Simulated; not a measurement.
# ReO2, PBE: a self-consistent calculation at fixed positions

Program: an electronic-structure code (development build), plane waves with its own PAW datasets. The cell is a known structure type with other elements put in, at an estimated volume. It was generated, and needn't be a real material.

## Input

Lengths are in Å, energies in eV and positions fractional. Keys for the starting density, mixing and convergence are left out.

```yaml
crystal:
  lattice:
    - [0.0, 2.349489, 2.349489]
    - [2.349489, 0.0, 2.349489]
    - [2.349489, 2.349489, 0.0]
  atoms:
    - { symbol: Re, position: [0.0, 0.0, 0.0] }
    - { symbol: O, position: [0.25, 0.25, 0.25] }
    - { symbol: O, position: [0.75, 0.75, 0.75] }
kpoints:
  mp_grid: { grid: [7, 7, 7], shift: [0.0, 0.0, 0.0] }
magnetization:
  spin_polarized: false
scf:
  occupations: { method: fermi_dirac }
  lower_state_search: "off"
hamiltonian:
  pseudopotentials: { kind: paw }
  xc: pbe
basis:
  ecutwfc: 420
```

## Result

- Free energy: -12000.4202 eV per cell, -4000.1401 eV per atom (its zero depends on the PAW datasets)
- Energy extrapolated to zero smearing: -12000.3678 eV per cell
- Valence electrons: 27
- k-points at the start of the run: 20
- Spin: not polarised

Electrons near each atom are the smooth valence density's integral over a sphere (radii in Å: Re 1.40, O 0.95). The spheres may overlap, only waves up to 11 Å⁻¹ are summed, and the values aren't ionic charges.

| Atom | Electrons |
|---|---|
| Re 1 | 14.50 |
| O 2 | 5.92 |
| O 3 | 5.92 |

Long-wave Fourier components of the smooth valence density, as the integral over the cell of the density times exp(-iG·r), in electrons:

| h k l | d, Å | Re | Im |
|---|---|---|---|
| 0 0 1 | 2.713 | 7.32 | 0.00 |
| 0 1 0 | 2.713 | 7.32 | 0.00 |
| 1 0 0 | 2.713 | 7.32 | 0.00 |
| 1 1 1 | 2.713 | 7.32 | 0.00 |
| 0 1 1 | 2.349 | -1.25 | 0.00 |
| 1 0 1 | 2.349 | -1.25 | 0.00 |
| 1 1 0 | 2.349 | -1.25 | 0.00 |
| 0 1 -1 | 1.661 | 7.57 | 0.00 |
| 1 0 -1 | 1.661 | 7.57 | 0.00 |
| 1 1 2 | 1.661 | 7.57 | 0.00 |
| 1 2 1 | 1.661 | 7.57 | 0.00 |
| 1 -1 0 | 1.661 | 7.57 | 0.00 |
| 2 1 1 | 1.661 | 7.57 | 0.00 |
| 1 1 -1 | 1.417 | 1.91 | 0.00 |

This state isn't known to be the ground state.
